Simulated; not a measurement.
# GeCdLi2, a composed functional: a self-consistent calculation at fixed positions

Program: an electronic-structure code (development build), plane waves with its own PAW datasets. The cell is a known structure type with other elements put in, at an estimated volume, with no exact symmetry. It was generated, and needn't be a real material.

## Input

Lengths are in Å, energies in eV and positions fractional. Keys for the starting density, mixing and convergence are left out.

```yaml
crystal:
  lattice:
    - [-0.13101855, 3.2469102, 3.39269906]
    - [3.2454778, -0.03110591, 3.29278541]
    - [3.2393039, 3.14082365, -0.024932]
  atoms:
    - { symbol: Ge, position: [0.510149, 0.47857, 0.490761] }
    - { symbol: Cd, position: [0.009616, 0.009808, 0.99585] }
    - { symbol: Li, position: [0.238422, 0.250859, 0.264193] }
    - { symbol: Li, position: [0.759489, 0.718058, 0.756702] }
kpoints:
  mp_grid: { grid: [5, 5, 5], shift: [0.0, 0.0, 0.5] }
magnetization:
  spin_polarized: false
scf:
  occupations: { method: fermi_dirac }
  lower_state_search: "off"
hamiltonian:
  pseudopotentials: { kind: paw }
  xc: { exchange: r2scan, correlation: pbe }
basis:
  ecutwfc: 500
```

## Result

- Free energy: -12981.2811 eV per cell, -3245.3203 eV per atom (its zero depends on the PAW datasets)
- Energy extrapolated to zero smearing: -12981.2630 eV per cell
- Valence electrons: 40
- k-points at the start of the run: 63
- Spin: not polarised

Electrons near each atom are the smooth valence density's integral over a sphere (radii in Å: Ge 1.40, Cd 1.40, Li 1.40). The spheres may overlap, only waves up to 11 Å⁻¹ are summed, and the values aren't ionic charges.

| Atom | Electrons |
|---|---|
| Ge 1 | 12.76 |
| Cd 2 | 18.66 |
| Li 3 | 2.71 |
| Li 4 | 2.71 |

Long-wave Fourier components of the smooth valence density, as its integral over the cell times exp(-iG·r), in electrons:

| h k l | d, Å | Re | Im |
|---|---|---|---|
| 1 0 0 | 3.928 | 4.74 | -0.23 |
| 0 1 0 | 3.775 | 4.02 | -2.46 |
| 0 0 1 | 3.759 | 4.32 | -0.22 |
| 1 1 1 | 3.725 | 4.65 | -2.86 |
| 1 1 0 | 3.353 | 20.7 | -1.45 |
| 0 1 1 | 3.304 | 20.5 | 1.33 |
| 1 0 1 | 3.207 | 20.3 | -0.31 |
| 1 0 -1 | 2.398 | 22.6 | -1.74 |
| 1 -1 0 | 2.350 | 22.2 | -1.88 |
| 2 1 1 | 2.343 | 22.2 | -1.04 |
| 1 2 1 | 2.311 | 21.6 | 0.81 |
| 0 1 -1 | 2.293 | 21.8 | 0.18 |
| 1 1 2 | 2.255 | 21.5 | 0.64 |
| 2 1 0 | 2.052 | 1.97 | -1.79 |

This state isn't known to be the ground state.
